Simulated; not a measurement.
# CeHg2, r2SCAN with spin-orbit coupling: a self-consistent calculation at fixed positions

Program: an electronic-structure code (development build), plane waves with its own PAW datasets. The cell is strained, with displaced atoms. It was generated, and needn't be a real material.

## Input

Lengths are in Å, energies in eV and positions fractional. Keys for the starting density, mixing and convergence are left out.

```yaml
crystal:
  lattice:
    - [4.974173, 0.007393, 0.007511]
    - [-2.480684, 4.278988, -4.0e-06]
    - [0.00538, 0.003103, 3.53685]
  atoms:
    - { symbol: Ce, position: [0.939261, 0.960729, 0.950739], spin: 1, spin_axis: [0.00152, 0.00088, 1.0] }
    - { symbol: Hg, position: [0.297119, 0.626428, 0.629226] }
    - { symbol: Hg, position: [0.7227, 0.303222, 0.499854] }
kpoints:
  mp_grid: { grid: [4, 4, 5], shift: [0.0, 0.5, 0.5] }
magnetization:
  noncollinear: true
  spin_orbit: true
scf:
  occupations: { method: gaussian, width: 0.2176 }
hamiltonian:
  pseudopotentials: { kind: paw_fr }
  xc: r2scan
basis:
  ecutwfc: 500
```

## Result

- Free energy: -34181.5797 eV per cell, -11393.8599 eV per atom (its zero depends on the PAW datasets)
- Energy extrapolated to zero smearing: -34181.5487 eV per cell
- Valence electrons: 52
- k-points at the start of the run: 80
- Spin: spinor wavefunctions
- Total spin moment of the cell: about (0.0, 0.0, 1.4) μB

Electrons near each atom are the smooth valence density's integral over a sphere (radii in Å: Ce 1.40, Hg 1.40). The spheres may overlap, only waves up to 11 Å⁻¹ are summed, and the values aren't ionic charges. The spin moments are the program's own, under a smooth weight round each atom that overlaps its neighbours', so an atom can show some of a neighbour's spin and they needn't add up to the total.

| Atom | Electrons | Spin moment (x, y, z), μB |
|---|---|---|
| Ce 1 | 9.38 | 0.00, 0.00, 0.99 |
| Hg 2 | 18.81 | 0.00, 0.00, 0.02 |
| Hg 3 | 18.82 | 0.00, 0.00, 0.02 |

Long-wave Fourier components of the smooth valence density, as the integral over the cell of the density times exp(-iG·r), in electrons:

| h k l | d, Å | Re | Im |
|---|---|---|---|
| 1 0 0 | 4.307 | -0.61 | 3.18 |
| 1 -1 0 | 4.296 | -14.1 | 7.22 |
| 0 1 0 | 4.283 | -9.16 | -1.86 |
| 0 0 1 | 3.537 | -18.3 | 12.1 |
| 1 0 1 | 2.738 | 15.2 | -3.78 |
| 1 -1 1 | 2.733 | 9.89 | -3.68 |
| 0 1 1 | 2.729 | 6.55 | 1.40 |
| 1 0 -1 | 2.729 | 0.09 | -1.10 |
| 1 -1 -1 | 2.728 | 24.8 | 1.90 |
| 0 1 -1 | 2.725 | 19.0 | 10.8 |
| 2 -1 0 | 2.487 | 19.3 | -4.42 |
| 1 1 0 | 2.479 | 21.9 | 4.94 |
| 1 -2 0 | 2.473 | 20.6 | -10.0 |
| 2 0 0 | 2.154 | -13.7 | 3.40 |

A later search on this cell and these settings reached a state 6.0 meV per atom lower, so the state above isn't the ground state. An open f shell has many self-consistent states, and a run often ends in a higher one.
